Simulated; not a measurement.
# O2La2S, r2SCAN: a self-consistent calculation at fixed positions

Program: an electronic-structure code (development build), plane waves with its own PAW datasets. The cell is strained, with displaced atoms. It was generated, and needn't be a real material.

## Input

Lengths are in Å, energies in eV and positions fractional. Keys for the starting density, mixing and convergence are left out.

```yaml
crystal:
  lattice:
    - [4.023041, 0.000879, -0.018965]
    - [-2.010759, 3.472237, 0.011481]
    - [-0.032502, 0.003954, 6.921181]
  atoms:
    - { symbol: O, position: [0.621549, 0.319994, 0.694929] }
    - { symbol: O, position: [0.335791, 0.660044, 0.419434] }
    - { symbol: La, position: [0.725677, 0.370563, 0.294787] }
    - { symbol: La, position: [0.326081, 0.63341, 0.723055] }
    - { symbol: S, position: [0.971352, 0.990609, 0.962251] }
kpoints:
  mp_grid: { grid: [5, 5, 3], shift: [0.0, 0.0, 0.0] }
magnetization:
  spin_polarized: false
scf:
  occupations: { method: fermi_dirac }
  lower_state_search: "off"
hamiltonian:
  pseudopotentials: { kind: paw }
  xc: r2scan
basis:
  ecutwfc: 500
```

## Result

- Free energy: -14581.9958 eV per cell, -2916.3992 eV per atom (its zero depends on the PAW datasets)
- Energy extrapolated to zero smearing: -14581.9958 eV per cell
- Valence electrons: 40
- k-points at the start of the run: 38
- Spin: not polarised

Electrons near each atom are the smooth valence density's integral over a sphere (radii in Å: O 0.95, La 1.40, S 1.32). The spheres may overlap, only waves up to 11 Å⁻¹ are summed, and the values aren't ionic charges.

| Atom | Electrons |
|---|---|
| O 1 | 5.74 |
| O 2 | 5.79 |
| La 3 | 8.13 |
| La 4 | 8.60 |
| S 5 | 5.42 |

Long-wave Fourier components of the smooth valence density, as the integral over the cell of the density times exp(-iG·r), in electrons:

| h k l | d, Å | Re | Im |
|---|---|---|---|
| 0 0 1 | 6.921 | -5.69 | 4.31 |
| 1 0 0 | 3.482 | -6.02 | 0.17 |
| 1 -1 0 | 3.480 | -5.43 | 0.95 |
| 0 1 0 | 3.473 | -8.34 | 0.05 |
| 0 0 2 | 3.461 | -7.13 | 3.40 |
| 1 -1 -1 | 3.120 | 7.30 | -2.78 |
| 1 0 -1 | 3.120 | 3.90 | 5.13 |
| 0 1 1 | 3.105 | 6.80 | -1.56 |
| 0 1 -1 | 3.102 | 7.28 | -1.44 |
| 1 0 1 | 3.101 | 9.27 | -0.31 |
| 1 -1 1 | 3.099 | 5.13 | -0.26 |
| 1 -1 -2 | 2.465 | 7.31 | 4.78 |
| 1 0 -2 | 2.464 | 1.91 | -4.58 |
| 0 1 2 | 2.453 | 1.55 | 3.88 |

This state isn't known to be the ground state.
